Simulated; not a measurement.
# Cs2Tl2Se8, PBE: a self-consistent calculation at fixed positions

Program: an electronic-structure code (development build), plane waves with its own PAW datasets. The cell is a slab in vacuum. It was generated, and needn't be a real material.

## Input

Lengths are in Å, energies in eV and positions fractional. Keys for the starting density, mixing and convergence are left out.

```yaml
crystal:
  lattice:
    - [11.703096, 0.0, 0.0]
    - [-1.271188, 9.922813, 0.0]
    - [0.0, 0.0, 19.55194127]
  atoms:
    - { symbol: Cs, position: [0.430248, 0.188697, 0.51164636] }
    - { symbol: Cs, position: [0.170797, 0.701828, 0.48676293] }
    - { symbol: Tl, position: [0.717304, 0.925732, 0.54515634] }
    - { symbol: Tl, position: [0.904727, 0.971219, 0.45448897] }
    - { symbol: Se, position: [0.861502, 0.729057, 0.51403408] }
    - { symbol: Se, position: [0.748907, 0.13093, 0.47366765] }
    - { symbol: Se, position: [0.106198, 0.066245, 0.47878291] }
    - { symbol: Se, position: [0.504215, 0.76102, 0.51540405] }
    - { symbol: Se, position: [0.875106, 0.270378, 0.54909262] }
    - { symbol: Se, position: [0.732594, 0.606174, 0.45090738] }
    - { symbol: Se, position: [0.052533, 0.28584, 0.497931] }
    - { symbol: Se, position: [0.561691, 0.601444, 0.5052124] }
kpoints:
  mp_grid: { grid: [2, 2, 1], shift: [0.0, 0.5, 0.0] }
magnetization:
  spin_polarized: false
scf:
  occupations: { method: fermi_dirac }
hamiltonian:
  pseudopotentials: { kind: paw }
  xc: pbe
basis:
  ecutwfc: 420
```

## Result

- Free energy: -77978.2684 eV per cell, -6498.1890 eV per atom (its zero depends on the PAW datasets)
- Energy extrapolated to zero smearing: -77978.2021 eV per cell
- Valence electrons: 172
- k-points at the start of the run: 2
- Spin: not polarised

Electrons near each atom are the smooth valence density's integral over a sphere (radii in Å: Cs 1.40, Tl 1.40, Se 1.40). The spheres may overlap, only waves up to 11 Å⁻¹ are summed, and the values aren't ionic charges.

| Atom | Electrons |
|---|---|
| Cs 1 | 6.66 |
| Cs 2 | 6.67 |
| Tl 3 | 11.46 |
| Tl 4 | 11.51 |
| Se 5 | 15.21 |
| Se 6 | 15.17 |
| Se 7 | 15.09 |
| Se 8 | 16.02 |
| Se 9 | 15.00 |
| Se 10 | 15.23 |
| Se 11 | 15.03 |
| Se 12 | 16.15 |

Long-wave Fourier components of the smooth valence density, as its integral over the cell times exp(-iG·r), in electrons:

| h k l | d, Å | Re | Im |
|---|---|---|---|
| 0 0 1 | 19.552 | -166 | -1.61 |
| 1 0 0 | 11.608 | 20.6 | 54.4 |
| 1 0 1 | 9.982 | -20.0 | -54.9 |
| 1 0 -1 | 9.982 | -19.1 | -48.2 |
| 0 1 0 | 9.923 | 17.2 | 9.52 |
| 0 0 2 | 9.776 | 151 | 3.00 |
| 0 1 1 | 8.848 | -14.7 | -10.3 |
| 0 1 -1 | 8.848 | -18.0 | -8.46 |
| 1 -1 0 | 8.066 | 34.9 | 34.9 |
| 1 0 2 | 7.478 | 17.4 | 50.3 |
| 1 0 -2 | 7.478 | 15.8 | 37.5 |
| 1 -1 1 | 7.456 | -40.6 | -41.0 |
| 1 -1 -1 | 7.456 | -27.3 | -26.8 |
| 1 1 0 | 7.110 | 5.64 | -32.8 |

This state isn't known to be the ground state.
